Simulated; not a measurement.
# HSnGaGe, r2SCAN: a self-consistent calculation at fixed positions

Program: an electronic-structure code (development build), plane waves with its own PAW datasets. The cell is a known structure type with other elements put in, at an estimated volume. It was generated, and needn't be a real material.

## Input

Lengths are in Å, energies in eV and positions fractional. Keys for the starting density, mixing and convergence are left out.

```yaml
crystal:
  lattice:
    - [2.124834, 3.680315, 0.0]
    - [-2.124834, 3.680315, 0.0]
    - [0.0, 0.0, 4.814358]
  atoms:
    - { symbol: H, position: [0.6667, 0.6666, 0.964] }
    - { symbol: Sn, position: [0.3333, 0.3334, 0.4465] }
    - { symbol: Ga, position: [0.6667, 0.6666, 0.6164] }
    - { symbol: Ge, position: [0.0, 0.0, 0.0] }
kpoints:
  mp_grid: { grid: [5, 5, 4], shift: [0.0, 0.0, 0.0] }
magnetization:
  spin_polarized: false
scf:
  occupations: { method: fermi_dirac, width: 0.0503 }
  lower_state_search: "off"
hamiltonian:
  pseudopotentials: { kind: paw }
  xc: r2scan
basis:
  ecutwfc: 500
```

## Result

- Free energy: -14145.7690 eV per cell, -3536.4423 eV per atom (its zero depends on the PAW datasets)
- Energy extrapolated to zero smearing: -14145.7614 eV per cell
- Valence electrons: 42
- k-points at the start of the run: 33
- Spin: not polarised

Electrons near each atom are the smooth valence density's integral over a sphere (radii in Å: H 0.66, Sn 1.40, Ga 1.40, Ge 1.40). The spheres may overlap, only waves up to 11 Å⁻¹ are summed, and the values aren't ionic charges.

| Atom | Electrons |
|---|---|
| H 1 | 0.63 |
| Sn 2 | 12.35 |
| Ga 3 | 12.29 |
| Ge 4 | 12.46 |

Long-wave Fourier components of the smooth valence density, as its integral over the cell times exp(-iG·r), in electrons:

| h k l | d, Å | Re | Im |
|---|---|---|---|
| 0 0 1 | 4.814 | -6.03 | 3.93 |
| 0 1 0 | 3.680 | 0.44 | 1.12 |
| 1 0 0 | 3.680 | 0.45 | 1.12 |
| 1 1 0 | 3.680 | 0.45 | -1.12 |
| 0 1 1 | 2.924 | 8.61 | -0.45 |
| 0 1 -1 | 2.924 | 23.8 | 3.03 |
| 1 0 1 | 2.924 | 8.59 | -0.45 |
| 1 0 -1 | 2.924 | 23.8 | 3.03 |
| 1 1 1 | 2.924 | 23.8 | -3.03 |
| 1 1 -1 | 2.924 | 8.59 | 0.45 |
| 0 0 2 | 2.407 | 14.9 | -3.56 |
| 1 -1 0 | 2.125 | 21.0 | 0.00 |
| 1 2 0 | 2.125 | 21.0 | 0.00 |
| 2 1 0 | 2.125 | 21.0 | 0.00 |

This state isn't known to be the ground state.
